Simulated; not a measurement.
# Cu4Nd3Mg2, r2SCAN: a self-consistent calculation at fixed positions

Program: an electronic-structure code (development build), plane waves with its own PAW datasets. The cell is a crystal's, with a point defect. It was generated, and needn't be a real material.

## Input

Lengths are in Å, energies in eV and positions fractional. Keys for the starting density, mixing and convergence are left out.

```yaml
crystal:
  lattice:
    - [7.644351, 0.008796, 0.053238]
    - [0.008796, 7.702355, 0.015963]
    - [0.026269, 0.007877, 3.807382]
  atoms:
    - { symbol: Cu, position: [0.365489, 0.879095, 0.01898] }
    - { symbol: Cu, position: [0.12608, 0.389439, 0.001204] }
    - { symbol: Cu, position: [0.618466, 0.11723, 0.021907] }
    - { symbol: Cu, position: [0.86883, 0.603883, 0.003207] }
    - { symbol: Nd, position: [0.175539, 0.641921, 0.514376] }
    - { symbol: Nd, position: [0.813009, 0.319193, 0.498904] }
    - { symbol: Nd, position: [0.676428, 0.814519, 0.518825] }
    - { symbol: Mg, position: [0.990387, 0.005995, 0.992281] }
    - { symbol: Mg, position: [0.50273, 0.504397, 0.036997] }
kpoints:
  mp_grid: { grid: [3, 3, 5], shift: [0.0, 0.0, 0.5] }
magnetization:
  spin_polarized: false
scf:
  occupations: { method: fermi_dirac, width: 0.0159 }
  lower_state_search: standard
hamiltonian:
  pseudopotentials: { kind: paw }
  xc: r2scan
basis:
  ecutwfc: 500
```

## Result

- Free energy: -52402.8394 eV per cell, -5822.5377 eV per atom (its zero depends on the PAW datasets)
- Energy extrapolated to zero smearing: -52402.8130 eV per cell
- Valence electrons: 138
- k-points at the start of the run: 23
- Spin: not polarised

Electrons near each atom are the smooth valence density's integral over a sphere (radii in Å: Cu 1.40, Nd 1.40, Mg 1.40). The spheres may overlap, only waves up to 11 Å⁻¹ are summed, and the values aren't ionic charges.

| Atom | Electrons |
|---|---|
| Cu 1 | 18.34 |
| Cu 2 | 18.47 |
| Cu 3 | 18.41 |
| Cu 4 | 18.60 |
| Nd 5 | 11.57 |
| Nd 6 | 11.53 |
| Nd 7 | 11.51 |
| Mg 8 | 8.85 |
| Mg 9 | 8.93 |

Long-wave Fourier components of the smooth valence density, as its integral over the cell times exp(-iG·r), in electrons:

| h k l | d, Å | Re | Im |
|---|---|---|---|
| 0 1 0 | 7.702 | -9.78 | 9.24 |
| 1 0 0 | 7.644 | 4.40 | 11.1 |
| 1 1 0 | 5.432 | -17.1 | -0.28 |
| 1 -1 0 | 5.419 | -34.6 | 9.52 |
| 0 2 0 | 3.851 | 12.1 | 3.52 |
| 2 0 0 | 3.822 | -2.56 | -6.79 |
| 0 0 1 | 3.807 | 54.0 | -4.28 |
| 1 2 0 | 3.442 | 29.6 | -7.79 |
| 1 -2 0 | 3.436 | -23.9 | -3.64 |
| 1 0 1 | 3.427 | -2.79 | -2.62 |
| 2 1 0 | 3.427 | -20.9 | -5.78 |
| 2 -1 0 | 3.421 | 28.6 | 5.31 |
| 0 1 1 | 3.418 | 2.02 | -6.64 |
| 0 1 -1 | 3.407 | 4.75 | -5.57 |

This state isn't known to be the ground state.
